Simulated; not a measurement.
# Pb2Ti2O6, r2SCAN: a self-consistent calculation at fixed positions

Program: an electronic-structure code (development build), plane waves with its own PAW datasets. The cell matches entry 2107522 of the Crystallography Open Database, at 0.991 times its volume per atom.

## Input

Lengths are in Å, energies in eV and positions fractional. Keys for the starting density, mixing and convergence are left out.

```yaml
crystal:
  lattice:
    - [3.89249927, 0.0, 0.0]
    - [0.0, 7.78499853, 0.0]
    - [0.0, 0.0, 4.12818475]
  atoms:
    - { symbol: Pb, position: [0.0, 0.0, 0.0] }
    - { symbol: Pb, position: [0.0, 0.5, 0.0] }
    - { symbol: Ti, position: [0.5, 0.25, 0.5368] }
    - { symbol: Ti, position: [0.5, 0.75, 0.5368] }
    - { symbol: O, position: [0.5, 0.25, 0.11] }
    - { symbol: O, position: [0.5, 0.75, 0.11] }
    - { symbol: O, position: [0.5, 0.0, 0.609] }
    - { symbol: O, position: [0.5, 0.5, 0.609] }
    - { symbol: O, position: [0.0, 0.25, 0.609] }
    - { symbol: O, position: [0.0, 0.75, 0.609] }
kpoints:
  mp_grid: { grid: [5, 3, 4], shift: [0.0, 0.0, 0.5] }
magnetization:
  spin_polarized: true
scf:
  occupations: { method: fermi_dirac }
hamiltonian:
  pseudopotentials: { kind: paw }
  xc: r2scan
basis:
  ecutwfc: 500
```

## Result

- Free energy: -32271.7588 eV per cell, -3227.1759 eV per atom (its zero depends on the PAW datasets)
- Energy extrapolated to zero smearing: -32271.7588 eV per cell
- Valence electrons: 88
- k-points at the start of the run: 12
- Spin: collinear, with every site's spin moment under 0.01 μB

Electrons near each atom are the smooth valence density's integral over a sphere (radii in Å: Pb 1.40, Ti 1.40, O 0.95). The spheres may overlap, only waves up to 11 Å⁻¹ are summed, and the values aren't ionic charges.

| Atom | Electrons |
|---|---|
| Pb 1 | 11.83 |
| Pb 2 | 11.83 |
| Ti 3 | 12.07 |
| Ti 4 | 12.07 |
| O 5 | 5.74 |
| O 6 | 5.74 |
| O 7 | 5.75 |
| O 8 | 5.75 |
| O 9 | 5.75 |
| O 10 | 5.75 |

Long-wave Fourier components of the smooth valence density, as its integral over the cell times exp(-iG·r), in electrons:

| h k l | d, Å | Re | Im |
|---|---|---|---|
| 0 0 1 | 4.128 | -5.98 | 10.4 |
| 1 0 0 | 3.893 | -8.66 | 0.00 |
| 0 2 0 | 3.893 | -8.66 | 0.00 |
| 1 0 1 | 2.832 | 20.7 | 2.40 |
| 1 0 -1 | 2.832 | 20.7 | -2.40 |
| 0 2 1 | 2.832 | 20.7 | 2.40 |
| 0 2 -1 | 2.832 | 20.7 | -2.40 |
| 1 2 0 | 2.752 | 18.3 | 0.00 |
| 1 -2 0 | 2.752 | 18.3 | 0.00 |
| 1 2 1 | 2.290 | 16.6 | -11.3 |
| 1 2 -1 | 2.290 | 16.6 | 11.3 |
| 1 -2 1 | 2.290 | 16.6 | -11.3 |
| 1 -2 -1 | 2.290 | 16.6 | 11.3 |
| 0 0 2 | 2.064 | 21.6 | -23.3 |

This state isn't known to be the ground state.
